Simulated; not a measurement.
# Li4Cu2O4, r2SCAN +U: a self-consistent calculation at fixed positions

Program: an electronic-structure code (development build), plane waves with its own PAW datasets. The cell is a known structure type with other elements put in, at an estimated volume. It was generated, and needn't be a real material.

## Input

Lengths are in Å, energies in eV and positions fractional. Keys for the starting density, mixing and convergence are left out.

```yaml
crystal:
  lattice:
    - [3.69492948, 2.89187824, 0.0]
    - [5.54239422, 1.44593912, -4.7405967]
    - [1.84746474, 4.33781736, -4.7405967]
  atoms:
    - { symbol: Li, position: [0.3238, 0.4631, 0.9631] }
    - { symbol: Li, position: [0.8238, 0.9631, 0.4631] }
    - { symbol: Li, position: [0.1762, 0.0369, 0.5369] }
    - { symbol: Li, position: [0.6762, 0.5369, 0.0369] }
    - { symbol: Cu, position: [0.25, 0.25, 0.75] }
    - { symbol: Cu, position: [0.75, 0.75, 0.25] }
    - { symbol: O, position: [0.2154, 0.1423, 0.1423] }
    - { symbol: O, position: [0.7154, 0.6423, 0.6423] }
    - { symbol: O, position: [0.2846, 0.3577, 0.3577] }
    - { symbol: O, position: [0.7846, 0.8577, 0.8577] }
kpoints:
  mp_grid: { grid: [6, 5, 5], shift: [0.0, 0.0, 0.5] }
magnetization:
  spin_polarized: true
scf:
  occupations: { method: fermi_dirac }
hamiltonian:
  pseudopotentials: { kind: paw }
  xc: r2scan
  hubbard:
    projectors: all-electron-ortho-atomic
    sites: [{ species: Cu, l: d, u_eff: 5.41 }]
basis:
  ecutwfc: 500
```

## Result

- Free energy: -16360.7135 eV per cell, -1636.0713 eV per atom (its zero depends on the PAW datasets)
- Energy extrapolated to zero smearing: -16360.7135 eV per cell
- Valence electrons: 74
- k-points at the start of the run: 76
- Spin: collinear
- Total spin moment of the cell: about 2.0 μB

Electrons near each atom are the smooth valence density's integral over a sphere (radii in Å: Li 1.40, Cu 1.40, O 0.95). The spheres may overlap, only waves up to 11 Å⁻¹ are summed, and the values aren't ionic charges. The spin moments are the program's own, from other spheres that don't overlap.

| Atom | Electrons | Spin moment, μB |
|---|---|---|
| Li 1 | 3.71 | 0.00 |
| Li 2 | 3.71 | 0.00 |
| Li 3 | 3.71 | 0.00 |
| Li 4 | 3.71 | 0.00 |
| Cu 5 | 18.90 | 0.68 |
| Cu 6 | 18.90 | 0.68 |
| O 7 | 5.73 | 0.16 |
| O 8 | 5.73 | 0.16 |
| O 9 | 5.73 | 0.16 |
| O 10 | 5.73 | 0.16 |

Long-wave Fourier components of the smooth valence density, as its integral over the cell times exp(-iG·r), in electrons:

| h k l | d, Å | Re | Im |
|---|---|---|---|
| 0 1 1 | 4.741 | 20.2 | 0.00 |
| 1 1 0 | 3.443 | -41.1 | 0.00 |
| 1 2 1 | 3.443 | -41.1 | 0.00 |
| 1 0 1 | 2.766 | 15.3 | 0.00 |
| 1 1 2 | 2.766 | 15.3 | 0.00 |
| 1 0 -1 | 2.402 | -16.4 | 0.00 |
| 1 3 2 | 2.402 | -16.4 | 0.00 |
| 0 2 2 | 2.370 | 16.1 | 0.00 |
| 0 1 -1 | 2.277 | -17.2 | 0.00 |
| 2 2 2 | 2.277 | -17.2 | 0.00 |
| 1 2 3 | 2.134 | 39.9 | 0.00 |
| 1 -1 0 | 2.134 | 39.9 | 0.00 |
| 0 0 2 | 2.053 | -20.5 | 0.00 |
| 0 2 0 | 2.053 | -20.5 | 0.00 |

This state isn't known to be the ground state.
